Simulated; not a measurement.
# La2Pd4Si4, r2SCAN: a self-consistent calculation at fixed positions

Program: an electronic-structure code (development build), plane waves with its own PAW datasets. The cell is strained, with displaced atoms. It was generated, and needn't be a real material.

## Input

Lengths are in Å, energies in eV and positions fractional. Keys for the starting density, mixing and convergence are left out.

```yaml
crystal:
  lattice:
    - [-2.287406, 2.220643, 4.758552]
    - [4.480841, -0.035152, -0.025506]
    - [2.217103, 6.694899, -4.803335]
  atoms:
    - { symbol: La, position: [0.99398, 0.013484, 0.971866] }
    - { symbol: La, position: [0.537143, 0.001846, 0.480303] }
    - { symbol: Pd, position: [0.150751, 0.2526, 0.634721] }
    - { symbol: Pd, position: [0.617256, 0.268865, 0.139341] }
    - { symbol: Pd, position: [0.381237, 0.742332, 0.856551] }
    - { symbol: Pd, position: [0.856952, 0.691789, 0.392517] }
    - { symbol: Si, position: [0.065311, 0.402957, 0.282443] }
    - { symbol: Si, position: [0.570036, 0.414624, 0.831269] }
    - { symbol: Si, position: [0.395527, 0.63976, 0.185005] }
    - { symbol: Si, position: [0.936309, 0.564112, 0.700092] }
kpoints:
  mp_grid: { grid: [4, 5, 3], shift: [0.0, 0.5, 0.0] }
magnetization:
  spin_polarized: false
scf:
  occupations: { method: fermi_dirac, width: 0.074 }
  lower_state_search: "off"
hamiltonian:
  pseudopotentials: { kind: paw }
  xc: r2scan
basis:
  ecutwfc: 500
```

## Result

- Free energy: -43035.9247 eV per cell, -4303.5925 eV per atom (its zero depends on the PAW datasets)
- Energy extrapolated to zero smearing: -43035.8820 eV per cell
- Valence electrons: 110
- k-points at the start of the run: 31
- Spin: not polarised

Electrons near each atom are the smooth valence density's integral over a sphere (radii in Å: La 1.40, Pd 1.40, Si 1.40). The spheres may overlap, only waves up to 11 Å⁻¹ are summed, and the values aren't ionic charges.

| Atom | Electrons |
|---|---|
| La 1 | 8.21 |
| La 2 | 8.20 |
| Pd 3 | 17.40 |
| Pd 4 | 17.50 |
| Pd 5 | 17.56 |
| Pd 6 | 17.40 |
| Si 7 | 3.65 |
| Si 8 | 3.70 |
| Si 9 | 3.66 |
| Si 10 | 3.58 |

Long-wave Fourier components of the smooth valence density, as the integral over the cell of the density times exp(-iG·r), in electrons:

| h k l | d, Å | Re | Im |
|---|---|---|---|
| 0 0 1 | 8.105 | -1.87 | 2.61 |
| 1 0 0 | 5.142 | -3.53 | 0.95 |
| 1 0 -1 | 4.757 | -44.5 | -5.03 |
| 1 -1 -1 | 4.072 | 13.8 | -2.86 |
| 0 0 2 | 4.053 | 1.08 | 3.07 |
| 0 1 0 | 4.035 | -2.23 | -1.26 |
| 1 0 1 | 4.020 | 10.7 | -0.01 |
| 1 -1 0 | 3.946 | 0.11 | -1.71 |
| 0 1 1 | 3.882 | -0.36 | 2.06 |
| 1 0 -2 | 3.513 | 8.16 | 5.28 |
| 1 -1 -2 | 3.393 | 5.34 | 0.17 |
| 0 1 -1 | 3.391 | 4.29 | -4.64 |
| 1 -1 1 | 3.185 | -34.5 | 6.95 |
| 0 1 2 | 3.135 | -34.2 | 2.12 |

This state isn't known to be the ground state.
